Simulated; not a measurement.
# Pb4Y2, r2SCAN: a self-consistent calculation at fixed positions

Program: an electronic-structure code (development build), plane waves with its own PAW datasets. The cell is strained, with displaced atoms. It was generated, and needn't be a real material.

## Input

Lengths are in Å, energies in eV and positions fractional. Keys for the starting density, mixing and convergence are left out.

```yaml
crystal:
  lattice:
    - [4.657768, -0.053481, 0.094886]
    - [2.425621, -8.224012, 0.097933]
    - [-0.0928, 0.0273, -4.56291]
  atoms:
    - { symbol: Pb, position: [0.428756, 0.139101, 0.755965] }
    - { symbol: Pb, position: [0.579308, 0.854322, 0.253905] }
    - { symbol: "Y", position: [0.088882, 0.788647, 0.756469] }
    - { symbol: "Y", position: [0.923489, 0.195936, 0.239984] }
    - { symbol: Pb, position: [0.745446, 0.493716, 0.754955] }
    - { symbol: Pb, position: [0.247635, 0.503111, 0.250895] }
kpoints:
  mp_grid: { grid: [4, 3, 4], shift: [0.5, 0.5, 0.0] }
magnetization:
  spin_polarized: false
scf:
  occupations: { method: methfessel_paxton, width: 0.0175 }
  lower_state_search: "off"
hamiltonian:
  pseudopotentials: { kind: paw }
  xc: r2scan
basis:
  ecutwfc: 500
```

## Result

- Free energy: -55405.6713 eV per cell, -9234.2785 eV per atom (its zero depends on the PAW datasets)
- Energy extrapolated to zero smearing: -55405.6712 eV per cell
- Valence electrons: 78
- k-points at the start of the run: 24
- Spin: not polarised

Electrons near each atom are the smooth valence density's integral over a sphere (radii in Å: Pb 1.40, Y 1.40). The spheres may overlap, only waves up to 11 Å⁻¹ are summed, and the values aren't ionic charges.

| Atom | Electrons |
|---|---|
| Pb 1 | 12.11 |
| Pb 2 | 12.11 |
| Y 3 | 8.78 |
| Y 4 | 8.77 |
| Pb 5 | 12.09 |
| Pb 6 | 12.10 |

Long-wave Fourier components of the smooth valence density, as its integral over the cell times exp(-iG·r), in electrons:

| h k l | d, Å | Re | Im |
|---|---|---|---|
| 0 1 0 | 8.195 | -3.93 | 0.35 |
| 0 0 1 | 4.560 | 1.19 | 0.01 |
| 1 1 0 | 4.504 | -7.30 | 0.22 |
| 1 0 0 | 4.450 | -5.57 | -0.05 |
| 0 2 0 | 4.098 | 3.62 | -0.91 |
| 0 1 -1 | 4.004 | -2.46 | -0.30 |
| 0 1 1 | 3.965 | 2.59 | -0.93 |
| 1 2 0 | 3.584 | -11.2 | -0.44 |
| 1 -1 0 | 3.503 | -6.63 | 0.40 |
| 1 1 -1 | 3.275 | -1.43 | -0.67 |
| 1 0 -1 | 3.243 | 3.65 | 0.86 |
| 1 1 1 | 3.139 | 2.21 | 0.30 |
| 1 0 1 | 3.130 | -2.86 | -0.61 |
| 0 2 -1 | 3.065 | -8.63 | -0.59 |

This state isn't known to be the ground state.
